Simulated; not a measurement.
# P4Sb2, r2SCAN: a self-consistent calculation at fixed positions

Program: an electronic-structure code (development build), plane waves with its own PAW datasets. The cell is disordered. It was generated, and needn't be a real material.

## Input

Lengths are in Å, energies in eV and positions fractional. Keys for the starting density, mixing and convergence are left out.

```yaml
crystal:
  lattice:
    - [5.550615, -0.409842, -0.340372]
    - [0.243102, 5.091395, 1.41324]
    - [-0.062755, 0.15448, 5.592852]
  atoms:
    - { symbol: P, position: [0.954989, 0.13271, 0.723145] }
    - { symbol: P, position: [0.501041, 0.287654, 0.485863] }
    - { symbol: P, position: [0.871558, 0.591126, 0.027313] }
    - { symbol: P, position: [0.934815, 0.997015, 0.268062] }
    - { symbol: Sb, position: [0.291468, 0.698371, 0.682908] }
    - { symbol: Sb, position: [0.424327, 0.073877, 0.044135] }
kpoints:
  mp_grid: { grid: [3, 4, 4], shift: [0.5, 0.5, 0.0] }
magnetization:
  spin_polarized: false
scf:
  occupations: { method: gaussian, width: 0.0172 }
  lower_state_search: "off"
hamiltonian:
  pseudopotentials: { kind: paw }
  xc: r2scan
basis:
  ecutwfc: 500
```

## Result

- Free energy: -16028.9112 eV per cell, -2671.4852 eV per atom (its zero depends on the PAW datasets)
- Energy extrapolated to zero smearing: -16028.9112 eV per cell
- Valence electrons: 50
- k-points at the start of the run: 24
- Spin: not polarised

Electrons near each atom are the smooth valence density's integral over a sphere (radii in Å: P 1.39, Sb 1.40). The spheres may overlap, only waves up to 11 Å⁻¹ are summed, and the values aren't ionic charges.

| Atom | Electrons |
|---|---|
| P 1 | 3.98 |
| P 2 | 3.98 |
| P 3 | 3.87 |
| P 4 | 3.99 |
| Sb 5 | 12.79 |
| Sb 6 | 12.83 |

Long-wave Fourier components of the smooth valence density, as its integral over the cell times exp(-iG·r), in electrons:

| h k l | d, Å | Re | Im |
|---|---|---|---|
| 1 0 0 | 5.560 | -8.51 | -12.5 |
| 0 0 1 | 5.338 | 5.73 | 6.86 |
| 0 1 0 | 5.056 | 8.90 | 2.07 |
| 0 1 1 | 4.359 | -0.18 | -10.8 |
| 1 0 -1 | 3.982 | -12.9 | 1.06 |
| 1 -1 0 | 3.779 | -11.2 | -4.38 |
| 1 0 1 | 3.731 | 4.13 | 1.09 |
| 1 1 0 | 3.703 | 2.45 | 2.09 |
| 1 -1 -1 | 3.554 | 5.32 | -3.31 |
| 1 1 1 | 3.318 | -14.5 | 8.66 |
| 0 1 -1 | 3.231 | 15.3 | 0.88 |
| 1 1 -1 | 2.826 | -14.4 | -12.0 |
| 2 0 0 | 2.780 | 1.10 | 13.8 |
| 1 -1 1 | 2.762 | -9.58 | -13.9 |

This state isn't known to be the ground state.
